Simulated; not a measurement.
# Cl2IPbRb, a composed functional: a self-consistent calculation at fixed positions

Program: an electronic-structure code (development build), plane waves with its own PAW datasets. The cell is a crystal's, with a point defect. It was generated, and needn't be a real material.

## Input

Lengths are in Å, energies in eV and positions fractional. Keys for the starting density, mixing and convergence are left out.

```yaml
crystal:
  lattice:
    - [5.702672, 0.008861, 0.006311]
    - [0.008861, 5.691347, 0.015296]
    - [0.006311, 0.015296, 5.675055]
  atoms:
    - { symbol: Cl, position: [0.062607, 0.532223, 0.487422] }
    - { symbol: Cl, position: [0.491406, 0.032205, 0.430725] }
    - { symbol: I, position: [0.502791, 0.486305, 0.966486] }
    - { symbol: Pb, position: [0.485066, 0.480077, 0.509394] }
    - { symbol: Rb, position: [0.984098, 0.946806, 0.997322] }
kpoints:
  mp_grid: { grid: [3, 3, 3], shift: [0.5, 0.0, 0.5] }
magnetization:
  spin_polarized: false
scf:
  occupations: { method: fermi_dirac }
  lower_state_search: "off"
hamiltonian:
  pseudopotentials: { kind: paw }
  xc:
    exchange: { pbe: { weight: 1.0, kappa: 1.066, mu: 0.1908 } }
    correlation: lyp
basis:
  ecutwfc: 420
```

## Result

- Free energy: -24743.3169 eV per cell, -4948.6634 eV per atom (its zero depends on the PAW datasets)
- Energy extrapolated to zero smearing: -24743.3169 eV per cell
- Valence electrons: 54
- k-points at the start of the run: 14
- Spin: not polarised

Electrons near each atom are the smooth valence density's integral over a sphere (radii in Å: Cl 1.28, I 1.40, Pb 1.40, Rb 1.40). The spheres may overlap, only waves up to 11 Å⁻¹ are summed, and the values aren't ionic charges.

| Atom | Electrons |
|---|---|
| Cl 1 | 6.27 |
| Cl 2 | 6.22 |
| I 3 | 15.28 |
| Pb 4 | 12.15 |
| Rb 5 | 7.41 |

Long-wave Fourier components of the smooth valence density, as its integral over the cell times exp(-iG·r), in electrons:

| h k l | d, Å | Re | Im |
|---|---|---|---|
| 1 0 0 | 5.703 | -19.4 | -2.66 |
| 0 1 0 | 5.691 | -19.2 | -0.37 |
| 0 0 1 | 5.675 | -1.50 | 0.82 |
| 1 1 0 | 4.035 | 18.0 | 8.67 |
| 0 1 1 | 4.029 | 2.78 | -2.87 |
| 1 0 1 | 4.027 | 2.39 | 2.34 |
| 1 -1 0 | 4.022 | 17.8 | -3.23 |
| 1 0 -1 | 4.018 | 2.91 | 5.09 |
| 0 1 -1 | 4.008 | 2.94 | 6.55 |
| 1 1 1 | 3.297 | 14.0 | 2.95 |
| 1 -1 -1 | 3.285 | 14.5 | -6.50 |
| 1 1 -1 | 3.280 | 13.6 | -6.51 |
| 1 -1 1 | 3.278 | 14.3 | 3.00 |
| 2 0 0 | 2.851 | 26.1 | -0.37 |

This state isn't known to be the ground state.
